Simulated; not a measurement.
# CH2F2, r2SCAN: a self-consistent calculation at fixed positions

Program: an electronic-structure code (development build), plane waves with its own PAW datasets. The system is an isolated atom, molecule or cluster in a periodic box.

## Input

Lengths are in Å, energies in eV and positions fractional. Keys for the starting density, mixing and convergence are left out.

```yaml
crystal:
  lattice:
    - [11.816918, 0.0, 0.0]
    - [0.0, 12.248485, 0.0]
    - [0.0, 0.0, 11.841686]
  atoms:
    - { symbol: C, position: [0.505232942, 0.49943965, 0.519765892] }
    - { symbol: H, position: [0.429801243, 0.518471187, 0.543872297] }
    - { symbol: F, position: [0.55735321, 0.414657516, 0.571097694] }
    - { symbol: F, position: [0.570198757, 0.585342484, 0.546414087] }
    - { symbol: H, position: [0.503848386, 0.49465933, 0.428902306] }
kpoints:
  mp_grid: { grid: [1, 1, 1], shift: [0.0, 0.0, 0.0] }
magnetization:
  spin_polarized: false
scf:
  occupations: { method: fixed }
  lower_state_search: "off"
hamiltonian:
  pseudopotentials: { kind: paw }
  xc: r2scan
basis:
  ecutwfc: 500
```

## Result

- Free energy: -1901.7729 eV per cell, -380.3546 eV per atom (its zero depends on the PAW datasets)
- Valence electrons: 20
- k-points at the start of the run: 1
- Spin: not polarised

Electrons near each atom are the smooth valence density's integral over a sphere (radii in Å: C 1.06, H 0.66, F 0.96). The spheres may overlap, only waves up to 11 Å⁻¹ are summed, and the values aren't ionic charges.

| Atom | Electrons |
|---|---|
| C 1 | 5.46 |
| H 2 | 1.08 |
| F 3 | 6.87 |
| F 4 | 6.90 |
| H 5 | 0.92 |

Long-wave Fourier components of the smooth valence density, as its integral over the cell times exp(-iG·r), in electrons:

| h k l | d, Å | Re | Im |
|---|---|---|---|
| 0 1 0 | 12.248 | -17.6 | 0.06 |
| 0 0 1 | 11.842 | -18.4 | 5.37 |
| 1 0 0 | 11.817 | -18.3 | 5.26 |
| 0 1 1 | 8.514 | 16.7 | -4.82 |
| 0 1 -1 | 8.514 | 15.7 | 4.31 |
| 1 1 0 | 8.504 | 15.9 | -4.34 |
| 1 -1 0 | 8.504 | 16.4 | -4.46 |
| 1 0 1 | 8.365 | 15.1 | -9.66 |
| 1 0 -1 | 8.365 | 18.7 | 0.05 |
| 1 1 1 | 6.907 | -13.5 | 8.39 |
| 1 1 -1 | 6.907 | -15.6 | -0.09 |
| 1 -1 1 | 6.907 | -13.2 | 7.90 |
| 1 -1 -1 | 6.907 | -17.1 | -0.12 |
| 0 2 0 | 6.124 | 11.3 | -0.12 |

This state isn't known to be the ground state.
